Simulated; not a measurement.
# Pb3Tb, PBE: a self-consistent calculation at fixed positions

Program: an electronic-structure code (development build), plane waves with its own PAW datasets. The cell is strained, with displaced atoms. It was generated, and needn't be a real material.

## Input

Lengths are in Å, energies in eV and positions fractional. Keys for the starting density, mixing and convergence are left out.

```yaml
crystal:
  lattice:
    - [4.763885, -0.005619, -0.070464]
    - [-0.005619, 4.727344, -0.065403]
    - [-0.070464, -0.065403, 4.692775]
  atoms:
    - { symbol: Pb, position: [0.975533, 0.532181, 0.519467] }
    - { symbol: Pb, position: [0.518795, 0.030998, 0.506922] }
    - { symbol: Pb, position: [0.498841, 0.483906, 0.003465] }
    - { symbol: Tb, position: [0.957073, 0.04386, 0.048623] }
kpoints:
  mp_grid: { grid: [4, 4, 4], shift: [0.0, 0.0, 0.5] }
magnetization:
  spin_polarized: false
scf:
  occupations: { method: fermi_dirac }
  lower_state_search: "off"
hamiltonian:
  pseudopotentials: { kind: paw }
  xc: pbe
basis:
  ecutwfc: 420
```

## Result

- Free energy: -45658.8923 eV per cell, -11414.7231 eV per atom (its zero depends on the PAW datasets)
- Energy extrapolated to zero smearing: -45658.4873 eV per cell
- Valence electrons: 61
- k-points at the start of the run: 32
- Spin: not polarised

Electrons near each atom are the smooth valence density's integral over a sphere (radii in Å: Pb 1.40, Tb 1.40). The spheres may overlap, only waves up to 11 Å⁻¹ are summed, and the values aren't ionic charges.

| Atom | Electrons |
|---|---|
| Pb 1 | 12.12 |
| Pb 2 | 12.14 |
| Pb 3 | 12.13 |
| Tb 4 | 16.96 |

Long-wave Fourier components of the smooth valence density, as its integral over the cell times exp(-iG·r), in electrons:

| h k l | d, Å | Re | Im |
|---|---|---|---|
| 1 0 0 | 4.762 | 3.94 | 6.85 |
| 0 1 0 | 4.726 | 4.04 | -5.12 |
| 0 0 1 | 4.690 | 3.92 | -3.04 |
| 1 0 -1 | 3.393 | 2.46 | 3.78 |
| 0 1 -1 | 3.376 | 4.36 | -0.06 |
| 1 -1 0 | 3.360 | 2.86 | 2.26 |
| 1 1 0 | 3.349 | 4.60 | 3.81 |
| 1 0 1 | 3.293 | 4.09 | -1.88 |
| 0 1 1 | 3.284 | 1.94 | -8.15 |
| 1 1 -1 | 2.780 | 30.8 | 2.82 |
| 1 -1 -1 | 2.733 | 26.4 | 11.5 |
| 1 -1 1 | 2.729 | 30.4 | 3.58 |
| 1 1 1 | 2.675 | 29.2 | -6.07 |
| 2 0 0 | 2.381 | 24.5 | 5.39 |

This state isn't known to be the ground state.
